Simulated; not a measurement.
# GaSbSnCa, PBE: a self-consistent calculation at fixed positions

Program: an electronic-structure code (development build), plane waves with its own PAW datasets. The cell is a known structure type with other elements put in, at an estimated volume. It was generated, and needn't be a real material.

## Input

Lengths are in Å, energies in eV and positions fractional. Keys for the starting density, mixing and convergence are left out.

```yaml
crystal:
  lattice:
    - [2.33771, 4.049027, 0.0]
    - [-2.33771, 4.049027, 0.0]
    - [0.0, 0.0, 5.405979]
  atoms:
    - { symbol: Ga, position: [0.6667, 0.6666, 0.5652] }
    - { symbol: Sb, position: [0.6667, 0.6666, 0.9293] }
    - { symbol: Sn, position: [0.3333, 0.3334, 0.4243] }
    - { symbol: Ca, position: [0.0, 0.0, 0.0] }
kpoints:
  mp_grid: { grid: [5, 5, 4], shift: [0.0, 0.0, 0.5] }
magnetization:
  spin_polarized: false
scf:
  occupations: { method: fermi_dirac }
  lower_state_search: "off"
hamiltonian:
  pseudopotentials: { kind: paw }
  xc: pbe
basis:
  ecutwfc: 420
```

## Result

- Free energy: -18104.7755 eV per cell, -4526.1939 eV per atom (its zero depends on the PAW datasets)
- Energy extrapolated to zero smearing: -18104.7485 eV per cell
- Valence electrons: 52
- k-points at the start of the run: 30
- Spin: not polarised

Electrons near each atom are the smooth valence density's integral over a sphere (radii in Å: Ga 1.40, Sb 1.40, Sn 1.40, Ca 1.40). The spheres may overlap, only waves up to 11 Å⁻¹ are summed, and the values aren't ionic charges.

| Atom | Electrons |
|---|---|
| Ga 1 | 12.77 |
| Sb 2 | 13.89 |
| Sn 3 | 12.20 |
| Ca 4 | 8.69 |

Long-wave Fourier components of the smooth valence density, as its integral over the cell times exp(-iG·r), in electrons:

| h k l | d, Å | Re | Im |
|---|---|---|---|
| 0 0 1 | 5.406 | -1.38 | 4.58 |
| 0 1 0 | 4.049 | -8.90 | 9.87 |
| 1 0 0 | 4.049 | -8.88 | 9.87 |
| 1 1 0 | 4.049 | -8.88 | -9.87 |
| 0 1 1 | 3.241 | -0.42 | 4.67 |
| 0 1 -1 | 3.241 | 20.1 | 8.55 |
| 1 0 1 | 3.241 | -0.43 | 4.67 |
| 1 0 -1 | 3.241 | 20.1 | 8.55 |
| 1 1 1 | 3.241 | 20.1 | -8.55 |
| 1 1 -1 | 3.241 | -0.43 | -4.67 |
| 0 0 2 | 2.703 | 20.5 | 6.14 |
| 1 -1 0 | 2.338 | 25.4 | -0.01 |
| 1 2 0 | 2.338 | 25.4 | 0.01 |
| 2 1 0 | 2.338 | 25.4 | 0.00 |

This state isn't known to be the ground state.
